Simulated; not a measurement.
# Cu4Mg2, a composed functional: a self-consistent calculation at fixed positions

Program: an electronic-structure code (development build), plane waves with its own PAW datasets. The cell matches entry 1563768 of the Crystallography Open Database, at 0.990 times its volume per atom.

## Input

Lengths are in Å, energies in eV and positions fractional. Keys for the starting density, mixing and convergence are left out.

```yaml
crystal:
  lattice:
    - [0.0, 3.51747749, 3.51747749]
    - [3.51747749, 0.0, 3.51747749]
    - [3.51747749, 3.51747749, 0.0]
  atoms:
    - { symbol: Cu, position: [0.0, 0.0, 0.0], spin: 1.0 }
    - { symbol: Cu, position: [0.5, 0.0, 0.0], spin: -1.0 }
    - { symbol: Cu, position: [0.0, 0.0, 0.5], spin: 1.0 }
    - { symbol: Cu, position: [0.0, 0.5, 0.0], spin: -1.0 }
    - { symbol: Mg, position: [0.375, 0.375, 0.375] }
    - { symbol: Mg, position: [0.625, 0.625, 0.625] }
kpoints:
  mp_grid: { grid: [5, 5, 5], shift: [0, 0, 0] }
magnetization:
  spin_polarized: true
scf:
  occupations: { method: fermi_dirac, width: 0.0166 }
hamiltonian:
  pseudopotentials: { kind: paw }
  xc: { exchange: pbe, correlation: pbe, exx: { coeff: 0.173 } }
basis:
  ecutwfc: 420
```

## Result

- Free energy: -30346.8902 eV per cell, -5057.8150 eV per atom (its zero depends on the PAW datasets)
- Energy extrapolated to zero smearing: -30346.8899 eV per cell
- Valence electrons: 96
- k-points at the start of the run: 27
- Spin: collinear, with every site's spin moment under 0.01 μB

Electrons near each atom are the smooth valence density's integral over a sphere (radii in Å: Cu 1.40, Mg 1.40). The spheres may overlap, only waves up to 11 Å⁻¹ are summed, and the values aren't ionic charges.

| Atom | Electrons |
|---|---|
| Cu 1 | 18.75 |
| Cu 2 | 18.75 |
| Cu 3 | 18.75 |
| Cu 4 | 18.75 |
| Mg 5 | 8.79 |
| Mg 6 | 8.79 |

Long-wave Fourier components of the smooth valence density, as its integral over the cell times exp(-iG·r), in electrons:

| h k l | d, Å | Re | Im |
|---|---|---|---|
| 0 0 1 | 4.062 | 21.3 | 0.00 |
| 0 1 0 | 4.062 | 21.3 | 0.00 |
| 1 0 0 | 4.062 | 21.3 | 0.00 |
| 1 1 1 | 4.062 | -21.3 | 0.00 |
| 0 1 -1 | 2.487 | 13.0 | 0.00 |
| 1 0 -1 | 2.487 | 13.0 | 0.00 |
| 1 1 2 | 2.487 | -12.9 | 0.00 |
| 1 2 1 | 2.487 | -13.0 | 0.00 |
| 1 -1 0 | 2.487 | 12.9 | 0.00 |
| 2 1 1 | 2.487 | -13.0 | 0.00 |
| 0 1 2 | 2.121 | 32.2 | 0.00 |
| 0 2 1 | 2.121 | 32.2 | 0.00 |
| 1 0 2 | 2.121 | 32.2 | 0.00 |
| 1 1 -1 | 2.121 | -32.2 | 0.00 |

This state isn't known to be the ground state.
